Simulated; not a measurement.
# Sr4N8Si4, PBE: a self-consistent calculation at fixed positions

Program: an electronic-structure code (development build), plane waves with its own PAW datasets. The cell is strained, with displaced atoms. It was generated, and needn't be a real material.

## Input

Lengths are in Å, energies in eV and positions fractional. Keys for the starting density, mixing and convergence are left out.

```yaml
crystal:
  lattice:
    - [6.036015, 0.002868, 0.193625]
    - [0.003511, 7.639404, -0.178445]
    - [-2.053079, -0.124068, 4.893164]
  atoms:
    - { symbol: Sr, position: [0.349947, 0.574378, 0.196335] }
    - { symbol: Sr, position: [0.664532, 0.075633, 0.313391] }
    - { symbol: Sr, position: [0.679414, 0.417466, 0.811466] }
    - { symbol: Sr, position: [0.342657, 0.925516, 0.666605] }
    - { symbol: "N", position: [0.207138, 0.588229, 0.594816] }
    - { symbol: "N", position: [0.789238, 0.100318, 0.891716] }
    - { symbol: "N", position: [0.789497, 0.407174, 0.411322] }
    - { symbol: "N", position: [0.212197, 0.900122, 0.099027] }
    - { symbol: Si, position: [0.115979, 0.139355, 0.080267] }
    - { symbol: Si, position: [0.902626, 0.638443, 0.43423] }
    - { symbol: Si, position: [0.887459, 0.846211, 0.922523] }
    - { symbol: Si, position: [0.086985, 0.355663, 0.574468] }
    - { symbol: "N", position: [0.211916, 0.221032, 0.39452] }
    - { symbol: "N", position: [0.781641, 0.727355, 0.124531] }
    - { symbol: "N", position: [0.811786, 0.778276, 0.644775] }
    - { symbol: "N", position: [0.229287, 0.272868, 0.890214] }
kpoints:
  mp_grid: { grid: [3, 3, 4], shift: [0.5, 0.5, 0.5] }
magnetization:
  spin_polarized: false
scf:
  occupations: { method: fermi_dirac }
  lower_state_search: "off"
hamiltonian:
  pseudopotentials: { kind: paw }
  xc: pbe
basis:
  ecutwfc: 420
```

## Result

- Free energy: -19807.6250 eV per cell, -1237.9766 eV per atom (its zero depends on the PAW datasets)
- Energy extrapolated to zero smearing: -19807.6250 eV per cell
- Valence electrons: 96
- k-points at the start of the run: 18
- Spin: not polarised

Electrons near each atom are the smooth valence density's integral over a sphere (radii in Å: Sr 1.40, N 1.02, Si 1.40). The spheres may overlap, only waves up to 11 Å⁻¹ are summed, and the values aren't ionic charges.

| Atom | Electrons |
|---|---|
| Sr 1 | 8.08 |
| Sr 2 | 8.07 |
| Sr 3 | 8.11 |
| Sr 4 | 8.07 |
| N 5 | 5.01 |
| N 6 | 4.91 |
| N 7 | 5.08 |
| N 8 | 4.94 |
| Si 9 | 5.33 |
| Si 10 | 5.49 |
| Si 11 | 6.07 |
| Si 12 | 5.51 |
| N 13 | 5.19 |
| N 14 | 5.13 |
| N 15 | 5.38 |
| N 16 | 5.08 |

Long-wave Fourier components of the smooth valence density, as the integral over the cell of the density times exp(-iG·r), in electrons:

| h k l | d, Å | Re | Im |
|---|---|---|---|
| 0 1 0 | 7.633 | 0.07 | -0.47 |
| 1 0 0 | 5.640 | 1.55 | 0.71 |
| 0 0 1 | 4.952 | -1.39 | 0.44 |
| 1 0 -1 | 4.631 | 0.93 | -0.49 |
| 1 -1 0 | 4.574 | 0.06 | -1.01 |
| 1 1 0 | 4.500 | -1.12 | -0.02 |
| 0 1 -1 | 4.249 | 4.37 | 0.26 |
| 0 1 1 | 4.066 | 5.34 | 0.25 |
| 1 1 -1 | 4.015 | 3.98 | 1.44 |
| 1 -1 -1 | 3.906 | 3.84 | 0.91 |
| 0 2 0 | 3.816 | 2.03 | 0.26 |
| 1 0 1 | 3.198 | -1.72 | 2.31 |
| 1 -2 0 | 3.186 | -8.20 | -0.65 |
| 1 2 0 | 3.136 | -9.22 | 0.17 |

This state isn't known to be the ground state.
